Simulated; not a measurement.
# O3Sn2K2, a composed functional: a self-consistent calculation at fixed positions

Program: an electronic-structure code (development build), plane waves with its own PAW datasets. The cell matches entry 1527186 of the Crystallography Open Database, at 1.012 times its volume per atom.

## Input

Lengths are in Å, energies in eV and positions fractional. Keys for the starting density, mixing and convergence are left out.

```yaml
crystal:
  lattice:
    - [3.01256068, 1.73930324, 4.79486607]
    - [-3.01256068, 1.73930324, 4.79486607]
    - [0.0, -3.47860647, 4.79486607]
  atoms:
    - { symbol: O, position: [0.0, 0.0, 0.5] }
    - { symbol: O, position: [0.5, 0.0, 0.0] }
    - { symbol: O, position: [0.0, 0.5, 0.0] }
    - { symbol: Sn, position: [0.24013, 0.24013, 0.24013] }
    - { symbol: Sn, position: [0.75987, 0.75987, 0.75987] }
    - { symbol: K, position: [0.0, 0.0, 0.0] }
    - { symbol: K, position: [0.5, 0.5, 0.5] }
kpoints:
  mp_grid: { grid: [4, 4, 4], shift: [0.5, 0.5, 0.5] }
magnetization:
  spin_polarized: false
scf:
  occupations: { method: fermi_dirac }
  lower_state_search: "off"
hamiltonian:
  pseudopotentials: { kind: paw }
  xc:
    exchange: { pbe: { weight: 1.0, kappa: 1.182, mu: 0.1574 } }
    correlation: pbe
basis:
  ecutwfc: 420
```

## Result

- Free energy: -16685.8948 eV per cell, -2383.6993 eV per atom (its zero depends on the PAW datasets)
- Energy extrapolated to zero smearing: -16685.8948 eV per cell
- Valence electrons: 64
- k-points at the start of the run: 10
- Spin: not polarised

Electrons near each atom are the smooth valence density's integral over a sphere (radii in Å: O 0.95, Sn 1.40, K 1.40). The spheres may overlap, only waves up to 11 Å⁻¹ are summed, and the values aren't ionic charges.

| Atom | Electrons |
|---|---|
| O 1 | 5.69 |
| O 2 | 5.69 |
| O 3 | 5.69 |
| Sn 4 | 12.52 |
| Sn 5 | 12.52 |
| K 6 | 7.84 |
| K 7 | 7.84 |

Long-wave Fourier components of the smooth valence density, as its integral over the cell times exp(-iG·r), in electrons:

| h k l | d, Å | Re | Im |
|---|---|---|---|
| 0 0 1 | 4.905 | 6.82 | 0.00 |
| 0 1 0 | 4.905 | 6.82 | 0.00 |
| 1 0 0 | 4.905 | 6.82 | 0.00 |
| 1 1 1 | 4.795 | -20.3 | 0.00 |
| 0 1 1 | 4.223 | -12.8 | 0.00 |
| 1 0 1 | 4.223 | -12.8 | 0.00 |
| 1 1 0 | 4.223 | -12.8 | 0.00 |
| 0 1 -1 | 3.013 | 21.9 | 0.00 |
| 1 0 -1 | 3.013 | 21.9 | 0.00 |
| 1 -1 0 | 3.013 | 21.9 | 0.00 |
| 1 1 2 | 2.961 | 21.0 | 0.00 |
| 1 2 1 | 2.961 | 21.0 | 0.00 |
| 2 1 1 | 2.961 | 21.0 | 0.00 |
| 1 1 -1 | 2.567 | -11.3 | 0.00 |

This state isn't known to be the ground state.
